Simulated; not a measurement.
# Cr3S4, r2SCAN: a self-consistent calculation at fixed positions

Program: an electronic-structure code (development build), plane waves with its own PAW datasets. The cell matches entry 9007442 of the Crystallography Open Database, at 0.983 times its volume per atom.

## Input

Lengths are in Å, energies in eV and positions fractional. Keys for the starting density, mixing and convergence are left out.

```yaml
crystal:
  lattice:
    - [-2.97703438, 1.70398591, 5.6011528]
    - [2.68369828, -1.70398591, 5.6011528]
    - [2.97703438, 1.70398591, -5.6011528]
  atoms:
    - { symbol: Cr, position: [0.0, 0.0, 0.0], spin: 3.0 }
    - { symbol: Cr, position: [0.263, 0.251, 0.988], spin: -3.0 }
    - { symbol: Cr, position: [0.737, 0.749, 0.012], spin: 3.0 }
    - { symbol: S, position: [0.3635, 0.7185, 0.355] }
    - { symbol: S, position: [0.6365, 0.2815, 0.645] }
    - { symbol: S, position: [0.876, 0.196, 0.32] }
    - { symbol: S, position: [0.124, 0.804, 0.68] }
kpoints:
  mp_grid: { grid: [6, 4, 6], shift: [0.5, 0.0, 0.5] }
magnetization:
  spin_polarized: true
scf:
  occupations: { method: fermi_dirac }
hamiltonian:
  pseudopotentials: { kind: paw }
  xc: r2scan
basis:
  ecutwfc: 500
```

## Result

- Free energy: -13778.0086 eV per cell, -1968.2869 eV per atom (its zero depends on the PAW datasets)
- Energy extrapolated to zero smearing: -13777.9725 eV per cell
- Valence electrons: 66
- k-points at the start of the run: 72
- Spin: collinear
- Total spin moment of the cell: about 3.8 μB

Electrons near each atom are the smooth valence density's integral over a sphere (radii in Å: Cr 1.40, S 1.32). The spheres may overlap, only waves up to 11 Å⁻¹ are summed, and the values aren't ionic charges. The spin moments are the program's own, from other spheres that don't overlap.

| Atom | Electrons | Spin moment, μB |
|---|---|---|
| Cr 1 | 13.57 | 2.95 |
| Cr 2 | 13.68 | -2.33 |
| Cr 3 | 13.68 | 2.71 |
| S 4 | 5.64 | -0.02 |
| S 5 | 5.64 | -0.02 |
| S 6 | 5.63 | 0.00 |
| S 7 | 5.63 | -0.02 |

Long-wave Fourier components of the smooth valence density, as its integral over the cell times exp(-iG·r), in electrons:

| h k l | d, Å | Re | Im |
|---|---|---|---|
| 1 1 -1 | 5.601 | -13.1 | -0.01 |
| 1 0 -1 | 5.105 | 8.60 | 0.00 |
| 0 1 0 | 4.999 | 12.9 | 0.02 |
| 0 1 -1 | 3.260 | 8.59 | 0.00 |
| 1 0 0 | 3.260 | 8.59 | 0.00 |
| 2 1 -2 | 3.155 | 13.2 | -0.01 |
| 1 2 -1 | 3.080 | 12.7 | -0.01 |
| 0 0 1 | 2.919 | 22.4 | 0.00 |
| 1 -1 0 | 2.919 | 22.4 | 0.00 |
| 1 -1 -1 | 2.829 | 22.6 | -0.01 |
| 2 2 -2 | 2.801 | 16.7 | 0.01 |
| 1 1 -2 | 2.603 | -14.4 | 0.00 |
| 2 0 -1 | 2.603 | -14.4 | 0.00 |
| 0 2 -1 | 2.575 | -1.34 | 0.00 |

This state isn't known to be the ground state.
